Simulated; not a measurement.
# Pt4Ho2, r2SCAN: a self-consistent calculation at fixed positions

Program: an electronic-structure code (development build), plane waves with its own PAW datasets. The cell is a known structure type with other elements put in, then strained and with its atoms displaced. It was generated, and needn't be a real material.

## Input

Lengths are in Å, energies in eV and positions fractional. Keys for the starting density, mixing and convergence are left out.

```yaml
crystal:
  lattice:
    - [-0.018598, 3.804452, 3.721467]
    - [3.68131, -0.009544, 3.712413]
    - [3.635428, 3.749516, 0.036338]
  atoms:
    - { symbol: Pt, position: [0.604628, 0.637269, 0.671921] }
    - { symbol: Pt, position: [0.102322, 0.588925, 0.63879] }
    - { symbol: Pt, position: [0.659528, 0.623569, 0.126223] }
    - { symbol: Pt, position: [0.645373, 0.124308, 0.618914] }
    - { symbol: Ho, position: [0.001567, 0.038896, 0.969153] }
    - { symbol: Ho, position: [0.251887, 0.231545, 0.287008] }
kpoints:
  mp_grid: { grid: [4, 4, 4], shift: [0.5, 0.0, 0.0] }
magnetization:
  spin_polarized: false
scf:
  occupations: { method: fermi_dirac, width: 0.0109 }
  lower_state_search: standard
hamiltonian:
  pseudopotentials: { kind: paw }
  xc: r2scan
basis:
  ecutwfc: 500
```

## Result

- Free energy: -72807.8205 eV per cell, -12134.6367 eV per atom (its zero depends on the PAW datasets)
- Energy extrapolated to zero smearing: -72807.8106 eV per cell
- Valence electrons: 114
- k-points at the start of the run: 32
- Spin: not polarised

Electrons near each atom are the smooth valence density's integral over a sphere (radii in Å: Pt 1.40, Ho 1.40). The spheres may overlap, only waves up to 11 Å⁻¹ are summed, and the values aren't ionic charges.

| Atom | Electrons |
|---|---|
| Pt 1 | 17.44 |
| Pt 2 | 17.46 |
| Pt 3 | 17.42 |
| Pt 4 | 17.37 |
| Ho 5 | 19.15 |
| Ho 6 | 19.08 |

Long-wave Fourier components of the smooth valence density, as its integral over the cell times exp(-iG·r), in electrons:

| h k l | d, Å | Re | Im |
|---|---|---|---|
| 1 0 0 | 4.321 | 0.38 | 6.32 |
| 0 1 0 | 4.308 | -3.06 | -2.46 |
| 1 1 1 | 4.293 | 1.41 | -6.16 |
| 0 0 1 | 4.237 | -3.60 | 9.61 |
| 1 0 1 | 3.781 | -0.92 | 6.52 |
| 1 1 0 | 3.699 | -5.45 | -6.17 |
| 0 1 1 | 3.667 | -3.30 | 2.04 |
| 2 1 1 | 2.660 | 24.4 | -11.6 |
| 1 -1 0 | 2.656 | 23.9 | 3.26 |
| 0 1 -1 | 2.628 | 21.8 | 4.13 |
| 1 2 1 | 2.614 | 22.9 | 2.60 |
| 1 1 2 | 2.610 | 24.8 | 5.67 |
| 1 0 -1 | 2.594 | 23.1 | 2.31 |
| 2 0 1 | 2.286 | 22.9 | 26.0 |

This state isn't known to be the ground state.
